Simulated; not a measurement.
# Br2Au2S2, PBE: a self-consistent calculation at fixed positions

Program: an electronic-structure code (development build), plane waves with its own PAW datasets. The cell is a known structure type with other elements put in, at an estimated volume. It was generated, and needn't be a real material.

## Input

Lengths are in Å, energies in eV and positions fractional. Keys for the starting density, mixing and convergence are left out.

```yaml
crystal:
  lattice:
    - [3.013672, 3.752749, 0.0]
    - [3.013672, -3.752749, 0.0]
    - [0.0, 0.0, -6.233865]
  atoms:
    - { symbol: Br, position: [0.373, 0.627, 0.75] }
    - { symbol: Br, position: [0.627, 0.373, 0.25] }
    - { symbol: Au, position: [0.0, 0.0, 0.0] }
    - { symbol: Au, position: [0.0, 0.0, 0.5] }
    - { symbol: S, position: [0.792, 0.208, 0.75] }
    - { symbol: S, position: [0.208, 0.792, 0.25] }
kpoints:
  mp_grid: { grid: [4, 4, 3], shift: [0.5, 0.5, 0.0] }
magnetization:
  spin_polarized: false
scf:
  occupations: { method: fermi_dirac }
  lower_state_search: "off"
hamiltonian:
  pseudopotentials: { kind: paw }
  xc: pbe
basis:
  ecutwfc: 420
```

## Result

- Free energy: -33666.6747 eV per cell, -5611.1125 eV per atom (its zero depends on the PAW datasets)
- Energy extrapolated to zero smearing: -33666.5606 eV per cell
- Valence electrons: 64
- k-points at the start of the run: 12
- Spin: not polarised

Electrons near each atom are the smooth valence density's integral over a sphere (radii in Å: Br 1.40, Au 1.40, S 1.32). The spheres may overlap, only waves up to 11 Å⁻¹ are summed, and the values aren't ionic charges.

| Atom | Electrons |
|---|---|
| Br 1 | 5.86 |
| Br 2 | 5.86 |
| Au 3 | 18.04 |
| Au 4 | 18.04 |
| S 5 | 5.47 |
| S 6 | 5.47 |

Long-wave Fourier components of the smooth valence density, as its integral over the cell times exp(-iG·r), in electrons:

| h k l | d, Å | Re | Im |
|---|---|---|---|
| 0 1 0 | 4.699 | 26.1 | 0.00 |
| 1 0 0 | 4.699 | 26.1 | 0.00 |
| 1 -1 0 | 3.753 | 21.3 | 0.00 |
| 0 1 1 | 3.753 | 1.02 | 0.00 |
| 0 1 -1 | 3.753 | -1.02 | 0.00 |
| 1 0 1 | 3.753 | -1.02 | 0.00 |
| 1 0 -1 | 3.753 | 1.02 | 0.00 |
| 1 -1 1 | 3.215 | -9.15 | 0.00 |
| 1 -1 -1 | 3.215 | 9.15 | 0.00 |
| 0 0 2 | 3.117 | 12.8 | 0.00 |
| 1 1 0 | 3.014 | 34.3 | 0.00 |
| 0 1 2 | 2.598 | 22.1 | 0.00 |
| 0 1 -2 | 2.598 | 22.1 | 0.00 |
| 1 0 2 | 2.598 | 22.1 | 0.00 |

This state isn't known to be the ground state.
